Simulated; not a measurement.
# O2CH2, a composed functional: a self-consistent calculation at fixed positions

Program: an electronic-structure code (development build), plane waves with its own PAW datasets. The system is an isolated atom, molecule or cluster in a periodic box.

## Input

Lengths are in Å, energies in eV and positions fractional. Keys for the starting density, mixing and convergence are left out.

```yaml
crystal:
  lattice:
    - [11.119028, 0.0, 0.0]
    - [0.0, 11.418599, 0.0]
    - [0.0, 0.0, 11.644612]
  atoms:
    - { symbol: O, position: [0.428862382, 0.429175091, 0.416941449], spin: 0.3333 }
    - { symbol: C, position: [0.471803581, 0.456464077, 0.511696762], spin: 0.3333 }
    - { symbol: O, position: [0.582606773, 0.518220053, 0.521275377], spin: 0.3333 }
    - { symbol: H, position: [0.417393227, 0.441330728, 0.583058551] }
    - { symbol: H, position: [0.569412941, 0.570824909, 0.58111111] }
kpoints:
  mp_grid: { grid: [1, 1, 1], shift: [0, 0, 0] }
magnetization:
  spin_polarized: true
scf:
  occupations: { method: fermi_dirac }
hamiltonian:
  pseudopotentials: { kind: paw }
  xc:
    exchange: pbe
    correlation: pbe
    exx: { coeff: 0.199, omega: 0.223 }
basis:
  ecutwfc: 420
total_charge: 1
```

## Result

- Free energy: -1406.2609 eV per cell, -281.2522 eV per atom (its zero depends on the PAW datasets)
- Energy extrapolated to zero smearing: -1406.2609 eV per cell
- Valence electrons: 17
- k-points at the start of the run: 1
- Spin: collinear
- Total spin moment of the cell: about 1.0 μB

Electrons near each atom are the smooth valence density's integral over a sphere (radii in Å: O 0.95, C 1.06, H 0.66). The spheres may overlap, only waves up to 11 Å⁻¹ are summed, and the values aren't ionic charges. The spin moments are the program's own, from other spheres that don't overlap.

| Atom | Electrons | Spin moment, μB |
|---|---|---|
| O 1 | 5.62 | 0.49 |
| C 2 | 5.03 | -0.02 |
| O 3 | 5.89 | 0.04 |
| H 4 | 0.88 | 0.04 |
| H 5 | 1.12 | 0.00 |

Long-wave Fourier components of the smooth valence density, as its integral over the cell times exp(-iG·r), in electrons:

| h k l | d, Å | Re | Im |
|---|---|---|---|
| 0 0 1 | 11.645 | -15.6 | -1.13 |
| 0 1 0 | 11.419 | -15.7 | -2.71 |
| 1 0 0 | 11.119 | -15.0 | -0.21 |
| 0 1 1 | 8.153 | 13.2 | 3.19 |
| 0 1 -1 | 8.153 | 15.6 | 1.42 |
| 1 0 1 | 8.042 | 12.2 | 0.89 |
| 1 0 -1 | 8.042 | 15.2 | -1.11 |
| 1 1 0 | 7.966 | 12.1 | 2.41 |
| 1 -1 0 | 7.966 | 15.6 | -2.49 |
| 1 1 1 | 6.575 | -8.76 | -2.21 |
| 1 1 -1 | 6.575 | -13.6 | -1.35 |
| 1 -1 1 | 6.575 | -14.0 | 1.28 |
| 1 -1 -1 | 6.575 | -14.6 | 3.56 |
| 0 0 2 | 5.822 | 11.9 | 1.57 |

This state isn't known to be the ground state.
